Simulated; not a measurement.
# Eu4Te4Ag4, r2SCAN: a self-consistent calculation at fixed positions

Program: an electronic-structure code (development build), plane waves with its own PAW datasets. The cell is a known structure type with other elements put in, at an estimated volume. It was generated, and needn't be a real material.

## Input

Lengths are in Å, energies in eV and positions fractional. Keys for the starting density, mixing and convergence are left out.

```yaml
crystal:
  lattice:
    - [8.236429, 0.0, 0.0]
    - [0.0, 4.930495, 0.0]
    - [0.0, 0.0, 8.994851]
  atoms:
    - { symbol: Eu, position: [0.0177, 0.25, 0.6959] }
    - { symbol: Eu, position: [0.4823, 0.75, 0.1959] }
    - { symbol: Eu, position: [0.5177, 0.25, 0.8041] }
    - { symbol: Eu, position: [0.9823, 0.75, 0.3041] }
    - { symbol: Te, position: [0.2595, 0.25, 0.3905] }
    - { symbol: Te, position: [0.2405, 0.75, 0.8905] }
    - { symbol: Te, position: [0.7595, 0.25, 0.1095] }
    - { symbol: Te, position: [0.7405, 0.75, 0.6095] }
    - { symbol: Ag, position: [0.1454, 0.25, 0.0647] }
    - { symbol: Ag, position: [0.3546, 0.75, 0.5647] }
    - { symbol: Ag, position: [0.6454, 0.25, 0.4353] }
    - { symbol: Ag, position: [0.8546, 0.75, 0.9353] }
kpoints:
  mp_grid: { grid: [3, 4, 2], shift: [0.0, 0.5, 0.0] }
magnetization:
  spin_polarized: false
scf:
  occupations: { method: fermi_dirac }
  lower_state_search: standard
hamiltonian:
  pseudopotentials: { kind: paw }
  xc: r2scan
basis:
  ecutwfc: 500
```

## Result

- Free energy: -93493.4774 eV per cell, -7791.1231 eV per atom (its zero depends on the PAW datasets)
- Energy extrapolated to zero smearing: -93493.0893 eV per cell
- Valence electrons: 208
- k-points at the start of the run: 8
- Spin: not polarised

Electrons near each atom are the smooth valence density's integral over a sphere (radii in Å: Eu 1.40, Te 1.40, Ag 1.40). The spheres may overlap, only waves up to 11 Å⁻¹ are summed, and the values aren't ionic charges.

| Atom | Electrons |
|---|---|
| Eu 1 | 14.68 |
| Eu 2 | 14.68 |
| Eu 3 | 14.68 |
| Eu 4 | 14.68 |
| Te 5 | 14.10 |
| Te 6 | 14.10 |
| Te 7 | 14.10 |
| Te 8 | 14.10 |
| Ag 9 | 17.97 |
| Ag 10 | 17.97 |
| Ag 11 | 17.97 |
| Ag 12 | 17.97 |

Long-wave Fourier components of the smooth valence density, as its integral over the cell times exp(-iG·r), in electrons:

| h k l | d, Å | Re | Im |
|---|---|---|---|
| 1 0 1 | 6.074 | 21.9 | 0.00 |
| 1 0 -1 | 6.074 | 21.9 | 0.00 |
| 0 0 2 | 4.497 | 13.2 | 0.00 |
| 0 1 1 | 4.324 | -8.51 | 0.00 |
| 0 1 -1 | 4.324 | 8.51 | 0.00 |
| 2 0 0 | 4.118 | -15.2 | 0.00 |
| 1 0 2 | 3.947 | 7.51 | 0.00 |
| 1 0 -2 | 3.947 | -7.51 | 0.00 |
| 1 1 1 | 3.828 | -6.06 | 0.00 |
| 1 1 -1 | 3.828 | -6.06 | 0.00 |
| 1 -1 1 | 3.828 | 6.06 | 0.00 |
| 1 -1 -1 | 3.828 | 6.06 | 0.00 |
| 2 0 1 | 3.744 | -9.44 | 0.00 |
| 2 0 -1 | 3.744 | 9.44 | 0.00 |

This state isn't known to be the ground state.
